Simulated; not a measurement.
# Lu2Bi4C4, a composed functional: a self-consistent calculation at fixed positions

Program: an electronic-structure code (development build), plane waves with its own PAW datasets. The cell is a known structure type with other elements put in, then strained and with its atoms displaced. It was generated, and needn't be a real material.

## Input

Lengths are in Å, energies in eV and positions fractional. Keys for the starting density, mixing and convergence are left out.

```yaml
crystal:
  lattice:
    - [6.709729, 0.056481, -0.278751]
    - [0.056481, 7.021277, -0.078127]
    - [-0.180576, -0.050611, 4.50979]
  atoms:
    - { symbol: Lu, position: [0.008044, 0.993235, 0.012686] }
    - { symbol: Lu, position: [0.476661, 0.500668, 0.002349] }
    - { symbol: Bi, position: [0.36052, 0.874894, 0.538685] }
    - { symbol: Bi, position: [0.130523, 0.376359, 0.52433] }
    - { symbol: Bi, position: [0.6467, 0.139163, 0.501303] }
    - { symbol: Bi, position: [0.855574, 0.641143, 0.479119] }
    - { symbol: C, position: [0.161397, 0.674591, 0.505203] }
    - { symbol: C, position: [0.323412, 0.179539, 0.515642] }
    - { symbol: C, position: [0.863848, 0.359337, 0.506138] }
    - { symbol: C, position: [0.667367, 0.818116, 0.492237] }
kpoints:
  mp_grid: { grid: [3, 3, 4], shift: [0.0, 0.5, 0.5] }
magnetization:
  spin_polarized: false
scf:
  occupations: { method: fermi_dirac }
  lower_state_search: "off"
hamiltonian:
  pseudopotentials: { kind: paw }
  xc: { exchange: pbe, correlation: lyp }
basis:
  ecutwfc: 420
```

## Result

- Free energy: -79938.6716 eV per cell, -7993.8672 eV per atom (its zero depends on the PAW datasets)
- Energy extrapolated to zero smearing: -79938.5596 eV per cell
- Valence electrons: 126
- k-points at the start of the run: 18
- Spin: not polarised

Electrons near each atom are the smooth valence density's integral over a sphere (radii in Å: Lu 1.40, Bi 1.40, C 1.06). The spheres may overlap, only waves up to 11 Å⁻¹ are summed, and the values aren't ionic charges.

| Atom | Electrons |
|---|---|
| Lu 1 | 22.72 |
| Lu 2 | 22.72 |
| Bi 3 | 13.45 |
| Bi 4 | 13.97 |
| Bi 5 | 13.20 |
| Bi 6 | 13.91 |
| C 7 | 4.06 |
| C 8 | 4.02 |
| C 9 | 4.35 |
| C 10 | 4.22 |

Long-wave Fourier components of the smooth valence density, as its integral over the cell times exp(-iG·r), in electrons:

| h k l | d, Å | Re | Im |
|---|---|---|---|
| 0 1 0 | 7.019 | -0.82 | 1.68 |
| 1 0 0 | 6.693 | 1.73 | -3.78 |
| 1 1 0 | 4.881 | 18.3 | 2.22 |
| 1 -1 0 | 4.808 | 19.0 | 0.93 |
| 0 0 1 | 4.498 | -15.0 | 1.42 |
| 1 0 -1 | 3.882 | -5.38 | -2.04 |
| 0 1 -1 | 3.824 | -0.22 | 0.42 |
| 0 1 1 | 3.751 | 1.58 | 0.74 |
| 1 0 1 | 3.600 | 2.82 | -6.86 |
| 0 2 0 | 3.510 | 27.9 | 2.20 |
| 1 1 -1 | 3.437 | 53.0 | 4.51 |
| 1 -1 -1 | 3.358 | 55.4 | 5.49 |
| 2 0 0 | 3.346 | 23.9 | 3.43 |
| 1 -1 1 | 3.215 | 49.7 | -2.88 |

This state isn't known to be the ground state.
